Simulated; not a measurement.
# InNHo3, PBE +U: a self-consistent calculation at fixed positions

Program: an electronic-structure code (development build), plane waves with its own PAW datasets. The cell is strained, with displaced atoms. It was generated, and needn't be a real material.

## Input

Lengths are in Å, energies in eV and positions fractional. Keys for the starting density, mixing and convergence are left out.

```yaml
crystal:
  lattice:
    - [4.790934, 0.117405, 0.04475]
    - [0.117405, 4.822987, -0.017773]
    - [0.04475, -0.017773, 4.749512]
  atoms:
    - { symbol: In, position: [0.000302, 0.972843, 0.974232], spin: 0.0 }
    - { symbol: "N", position: [0.527154, 0.49418, 0.495552], spin: 0.0 }
    - { symbol: Ho, position: [0.488567, 0.494632, 0.967591], spin: 4.0 }
    - { symbol: Ho, position: [0.987473, 0.524125, 0.51731], spin: 4.0 }
    - { symbol: Ho, position: [0.43915, 0.997218, 0.499593], spin: 4.0 }
kpoints:
  mp_grid: { grid: [4, 4, 4], shift: [0.5, 0.5, 0.5] }
magnetization:
  spin_polarized: true
scf:
  occupations: { method: cold, width: 0.0385 }
hamiltonian:
  pseudopotentials: { kind: paw }
  xc: pbe
  hubbard:
    projectors: all-electron-ortho-atomic
    sites: [{ species: Ho, l: f, u: 6.2, j: 0.59 }]
basis:
  ecutwfc: 420
```

## Result

- Free energy: -39944.3683 eV per cell, -7988.8737 eV per atom (its zero depends on the PAW datasets)
- Energy extrapolated to zero smearing: -39944.3682 eV per cell
- Valence electrons: 81
- k-points at the start of the run: 32
- Spin: collinear
- Total spin moment of the cell: about 12.6 μB

Electrons near each atom are the smooth valence density's integral over a sphere (radii in Å: In 1.40, N 1.02, Ho 1.40). The spheres may overlap, only waves up to 11 Å⁻¹ are summed, and the values aren't ionic charges. The spin moments are the program's own, from other spheres that don't overlap.

| Atom | Electrons | Spin moment, μB |
|---|---|---|
| In 1 | 11.59 | -0.04 |
| N 2 | 4.88 | -0.07 |
| Ho 3 | 18.91 | 4.00 |
| Ho 4 | 18.93 | 3.99 |
| Ho 5 | 18.86 | 4.04 |

Long-wave Fourier components of the smooth valence density, as the integral over the cell of the density times exp(-iG·r), in electrons:

| h k l | d, Å | Re | Im |
|---|---|---|---|
| 0 1 0 | 4.819 | -11.1 | 3.93 |
| 1 0 0 | 4.786 | -9.83 | -5.55 |
| 0 0 1 | 4.749 | -11.5 | 6.83 |
| 1 1 0 | 3.482 | -1.28 | -2.19 |
| 1 0 1 | 3.404 | -2.92 | 2.70 |
| 0 1 -1 | 3.396 | -2.04 | 1.73 |
| 0 1 1 | 3.369 | -2.84 | -4.43 |
| 1 0 -1 | 3.339 | -3.17 | 2.41 |
| 1 -1 0 | 3.316 | -1.19 | -10.0 |
| 1 1 1 | 2.819 | 39.9 | 9.27 |
| 1 1 -1 | 2.797 | 40.9 | 4.70 |
| 1 -1 1 | 2.743 | 40.0 | 9.54 |
| 1 -1 -1 | 2.695 | 38.7 | 4.96 |
| 0 2 0 | 2.409 | 41.6 | 0.02 |

This state isn't known to be the ground state. An open f shell has many self-consistent states, and a run often ends in a higher one.
